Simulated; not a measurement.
# Ge3LuPd2, a composed functional: a self-consistent calculation at fixed positions

Program: an electronic-structure code (development build), plane waves with its own PAW datasets. The cell is a known structure type with other elements put in, at an estimated volume. It was generated, and needn't be a real material.

## Input

Lengths are in Å, energies in eV and positions fractional. Keys for the starting density, mixing and convergence are left out.

```yaml
crystal:
  lattice:
    - [5.33247, 0.0, 0.0]
    - [-2.666235, 4.618055, 0.0]
    - [0.0, 0.0, 4.188322]
  atoms:
    - { symbol: Ge, position: [0.5, 0.0, 0.5] }
    - { symbol: Ge, position: [0.5, 0.5, 0.5] }
    - { symbol: Ge, position: [0.0, 0.5, 0.5] }
    - { symbol: Lu, position: [0.0, 0.0, 0.0] }
    - { symbol: Pd, position: [0.3333, 0.6667, 0.0] }
    - { symbol: Pd, position: [0.6666, 0.3333, 0.0] }
kpoints:
  mp_grid: { grid: [4, 4, 4], shift: [0.0, 0.0, 0.0] }
magnetization:
  spin_polarized: false
scf:
  occupations: { method: fermi_dirac }
  lower_state_search: "off"
hamiltonian:
  pseudopotentials: { kind: paw }
  xc:
    exchange: { pbe: { weight: 1.0, kappa: 1.103, mu: 0.1119 } }
    correlation: pbe
basis:
  ecutwfc: 420
```

## Result

- Free energy: -41092.5468 eV per cell, -6848.7578 eV per atom (its zero depends on the PAW datasets)
- Energy extrapolated to zero smearing: -41092.5054 eV per cell
- Valence electrons: 103
- k-points at the start of the run: 21
- Spin: not polarised

Electrons near each atom are the smooth valence density's integral over a sphere (radii in Å: Ge 1.40, Lu 1.40, Pd 1.40). The spheres may overlap, only waves up to 11 Å⁻¹ are summed, and the values aren't ionic charges.

| Atom | Electrons |
|---|---|
| Ge 1 | 13.19 |
| Ge 2 | 13.19 |
| Ge 3 | 13.19 |
| Lu 4 | 22.66 |
| Pd 5 | 17.59 |
| Pd 6 | 17.59 |

Long-wave Fourier components of the smooth valence density, as its integral over the cell times exp(-iG·r), in electrons:

| h k l | d, Å | Re | Im |
|---|---|---|---|
| 0 1 0 | 4.618 | -5.75 | 0.00 |
| 1 0 0 | 4.618 | -5.76 | 0.00 |
| 1 -1 0 | 4.618 | -5.76 | 0.00 |
| 0 0 1 | 4.188 | 14.7 | 0.00 |
| 0 1 1 | 3.102 | 15.3 | 0.00 |
| 0 1 -1 | 3.102 | 15.3 | 0.00 |
| 1 0 1 | 3.102 | 15.3 | 0.00 |
| 1 0 -1 | 3.102 | 15.3 | 0.00 |
| 1 -1 1 | 3.102 | 15.3 | 0.00 |
| 1 -1 -1 | 3.102 | 15.3 | 0.00 |
| 1 1 0 | 2.666 | 27.8 | 0.01 |
| 1 -2 0 | 2.666 | 27.8 | 0.01 |
| 2 -1 0 | 2.666 | 27.8 | 0.01 |
| 0 2 0 | 2.309 | 29.6 | 0.00 |

This state isn't known to be the ground state.
